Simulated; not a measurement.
# YB6, a composed functional: a self-consistent calculation at fixed positions

Program: an electronic-structure code (development build), plane waves with its own PAW datasets. The cell is a slab in vacuum. It was generated, and needn't be a real material.

## Input

Lengths are in Å, energies in eV and positions fractional. Keys for the starting density, mixing and convergence are left out.

```yaml
crystal:
  lattice:
    - [3.986627, 0.0, 0.0]
    - [0.02773, -3.967532, 0.0]
    - [0.0, 0.0, 19.96697945]
  atoms:
    - { symbol: "Y", position: [0.028974, 0.979509, 0.47853699] }
    - { symbol: B, position: [0.495491, 0.567855, 0.51892559] }
    - { symbol: B, position: [0.526472, 0.529726, 0.42570285] }
    - { symbol: B, position: [0.543219, 0.274104, 0.57167707] }
    - { symbol: B, position: [0.543177, 0.810897, 0.57429715] }
    - { symbol: B, position: [0.230155, 0.561341, 0.56331156] }
    - { symbol: B, position: [0.911628, 0.579022, 0.56344486] }
kpoints:
  mp_grid: { grid: [5, 5, 1], shift: [0.5, 0.5, 0.0] }
magnetization:
  spin_polarized: false
scf:
  occupations: { method: fermi_dirac, width: 0.077 }
  lower_state_search: "off"
hamiltonian:
  pseudopotentials: { kind: paw }
  xc: { exchange: b88, correlation: lyp }
efield:
  axis: 3
  dipole_correction: true
basis:
  ecutwfc: 420
```

## Result

- Free energy: -4791.4850 eV per cell, -684.4979 eV per atom (its zero depends on the PAW datasets)
- Energy extrapolated to zero smearing: -4791.4499 eV per cell
- Valence electrons: 29
- k-points at the start of the run: 13
- Spin: not polarised

Electrons near each atom are the smooth valence density's integral over a sphere (radii in Å: Y 1.40, B 1.15). The spheres may overlap, only waves up to 11 Å⁻¹ are summed, and the values aren't ionic charges.

| Atom | Electrons |
|---|---|
| Y 1 | 8.89 |
| B 2 | 4.26 |
| B 3 | 2.33 |
| B 4 | 3.20 |
| B 5 | 3.58 |
| B 6 | 4.56 |
| B 7 | 3.77 |

Long-wave Fourier components of the smooth valence density, as its integral over the cell times exp(-iG·r), in electrons:

| h k l | d, Å | Re | Im |
|---|---|---|---|
| 0 0 1 | 19.967 | -26.9 | 2.47 |
| 0 0 2 | 9.983 | 21.3 | -4.19 |
| 0 0 3 | 6.656 | -14.0 | 4.69 |
| 0 0 4 | 4.992 | 6.97 | -3.90 |
| 0 0 5 | 3.993 | -1.67 | 2.15 |
| 1 0 0 | 3.986 | 1.10 | -0.92 |
| 0 1 0 | 3.967 | -0.15 | 3.70 |
| 1 0 1 | 3.909 | -1.51 | -0.09 |
| 1 0 -1 | 3.909 | -1.43 | 2.04 |
| 0 1 1 | 3.892 | -0.74 | -4.85 |
| 0 1 -1 | 3.892 | 0.25 | -2.10 |
| 1 0 2 | 3.702 | 2.50 | 0.94 |
| 1 0 -2 | 3.702 | 2.33 | -3.11 |
| 0 1 2 | 3.687 | 2.15 | 5.53 |

This state isn't known to be the ground state.
